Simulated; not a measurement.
# TaBr4, r2SCAN: a self-consistent calculation at fixed positions

Program: an electronic-structure code (development build), plane waves with its own PAW datasets. The system is an isolated atom, molecule or cluster in a periodic box.

## Input

Lengths are in Å, energies in eV and positions fractional. Keys for the starting density, mixing and convergence are left out.

```yaml
crystal:
  lattice:
    - [14.443159, 0.0, 0.0]
    - [0.0, 14.272649, 0.0]
    - [0.0, 0.0, 13.976288]
  atoms:
    - { symbol: Ta, position: [0.511333789, 0.474938479, 0.441186061] }
    - { symbol: Br, position: [0.654314146, 0.349815632, 0.390375289] }
    - { symbol: Br, position: [0.345685854, 0.40862214, 0.357233318] }
    - { symbol: Br, position: [0.551898621, 0.650184368, 0.374139375] }
    - { symbol: Br, position: [0.491952921, 0.475663081, 0.642766682] }
kpoints:
  mp_grid: { grid: [1, 1, 1], shift: [0.0, 0.0, 0.0] }
magnetization:
  spin_polarized: true
scf:
  occupations: { method: fermi_dirac }
hamiltonian:
  pseudopotentials: { kind: paw }
  xc: r2scan
basis:
  ecutwfc: 500
```

## Result

- Free energy: -21116.7249 eV per cell, -4223.3450 eV per atom (its zero depends on the PAW datasets)
- Energy extrapolated to zero smearing: -21116.6864 eV per cell
- Valence electrons: 41
- k-points at the start of the run: 1
- Spin: collinear
- Total spin moment of the cell: about 1.0 μB

Electrons near each atom are the smooth valence density's integral over a sphere (radii in Å: Ta 1.40, Br 1.40). The spheres may overlap, only waves up to 11 Å⁻¹ are summed, and the values aren't ionic charges. The spin moments are the program's own, from other spheres that don't overlap.

| Atom | Electrons | Spin moment, μB |
|---|---|---|
| Ta 1 | 10.48 | 0.82 |
| Br 2 | 5.94 | -0.03 |
| Br 3 | 5.94 | -0.03 |
| Br 4 | 5.97 | -0.02 |
| Br 5 | 5.94 | -0.03 |

Long-wave Fourier components of the smooth valence density, as its integral over the cell times exp(-iG·r), in electrons:

| h k l | d, Å | Re | Im |
|---|---|---|---|
| 1 0 0 | 14.443 | -33.1 | 2.69 |
| 0 1 0 | 14.273 | -32.5 | -6.66 |
| 0 0 1 | 13.976 | -29.8 | -13.5 |
| 1 1 0 | 10.152 | 26.8 | 2.49 |
| 1 -1 0 | 10.152 | 27.1 | -3.24 |
| 1 0 1 | 10.044 | 25.7 | 5.93 |
| 1 0 -1 | 10.044 | 23.2 | -11.6 |
| 0 1 1 | 9.986 | 21.6 | 13.5 |
| 0 1 -1 | 9.986 | 26.1 | -3.66 |
| 1 1 1 | 8.214 | -20.7 | -6.03 |
| 1 1 -1 | 8.214 | -20.5 | 3.43 |
| 1 -1 1 | 8.214 | -19.5 | -2.61 |
| 1 -1 -1 | 8.214 | -20.0 | 9.23 |
| 2 0 0 | 7.222 | 17.3 | -4.58 |

This state isn't known to be the ground state.
